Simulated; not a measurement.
# O6NbTmBa2, r2SCAN: a self-consistent calculation at fixed positions

Program: an electronic-structure code (development build), plane waves with its own PAW datasets. The cell is a known structure type with other elements put in, at an estimated volume. It was generated, and needn't be a real material.

## Input

Lengths are in Å, energies in eV and positions fractional. Keys for the starting density, mixing and convergence are left out.

```yaml
crystal:
  lattice:
    - [3.02592229, 3.02547457, 4.27340888]
    - [3.02592229, -3.02547457, 4.27340888]
    - [3.07783557, 3.02547457, -4.27340888]
  atoms:
    - { symbol: O, position: [0.28, 0.582, 0.302] }
    - { symbol: O, position: [0.72, 0.418, 0.698] }
    - { symbol: Nb, position: [0.5, 0.5, 0.0] }
    - { symbol: Tm, position: [0.0, 0.5, 0.5] }
    - { symbol: Ba, position: [0.7516, 0.9953, 0.2437] }
    - { symbol: Ba, position: [0.2484, 0.0047, 0.7563] }
    - { symbol: O, position: [0.271, 0.963, 0.192] }
    - { symbol: O, position: [0.229, 0.537, 0.808] }
    - { symbol: O, position: [0.729, 0.037, 0.808] }
    - { symbol: O, position: [0.771, 0.463, 0.192] }
kpoints:
  mp_grid: { grid: [4, 4, 4], shift: [0.0, 0.0, 0.5] }
magnetization:
  spin_polarized: false
scf:
  occupations: { method: fermi_dirac, width: 0.0909 }
  lower_state_search: standard
hamiltonian:
  pseudopotentials: { kind: paw }
  xc: r2scan
basis:
  ecutwfc: 500
```

## Result

- Free energy: -32841.7785 eV per cell, -3284.1778 eV per atom (its zero depends on the PAW datasets)
- Energy extrapolated to zero smearing: -32841.6109 eV per cell
- Valence electrons: 92
- k-points at the start of the run: 20
- Spin: not polarised

Electrons near each atom are the smooth valence density's integral over a sphere (radii in Å: O 0.95, Nb 1.40, Tm 1.40, Ba 1.40). The spheres may overlap, only waves up to 11 Å⁻¹ are summed, and the values aren't ionic charges.

| Atom | Electrons |
|---|---|
| O 1 | 5.74 |
| O 2 | 5.74 |
| Nb 3 | 12.06 |
| Tm 4 | 20.79 |
| Ba 5 | 7.39 |
| Ba 6 | 7.39 |
| O 7 | 5.71 |
| O 8 | 5.71 |
| O 9 | 5.71 |
| O 10 | 5.71 |

Long-wave Fourier components of the smooth valence density, as the integral over the cell of the density times exp(-iG·r), in electrons:

| h k l | d, Å | Re | Im |
|---|---|---|---|
| 0 0 1 | 4.981 | -4.78 | 0.00 |
| 1 1 0 | 4.953 | -0.44 | 0.00 |
| 0 1 -1 | 4.939 | 7.73 | 0.00 |
| 1 0 0 | 4.939 | 7.73 | 0.00 |
| 0 1 0 | 4.297 | -25.4 | 0.00 |
| 1 0 1 | 4.297 | -25.4 | 0.00 |
| 1 1 -1 | 4.273 | 26.8 | 0.00 |
| 1 1 1 | 3.052 | 17.7 | 0.00 |
| 1 0 -1 | 3.037 | -20.3 | 0.00 |
| 0 1 -2 | 3.037 | -20.3 | 0.00 |
| 1 -1 1 | 3.026 | 20.1 | 0.00 |
| 1 2 -1 | 3.024 | -23.6 | 0.00 |
| 2 1 0 | 3.024 | -23.6 | 0.00 |
| 0 1 1 | 2.600 | 15.3 | 0.00 |

This state isn't known to be the ground state. Spin polarisation was switched off, and a magnetic state may lie much lower.
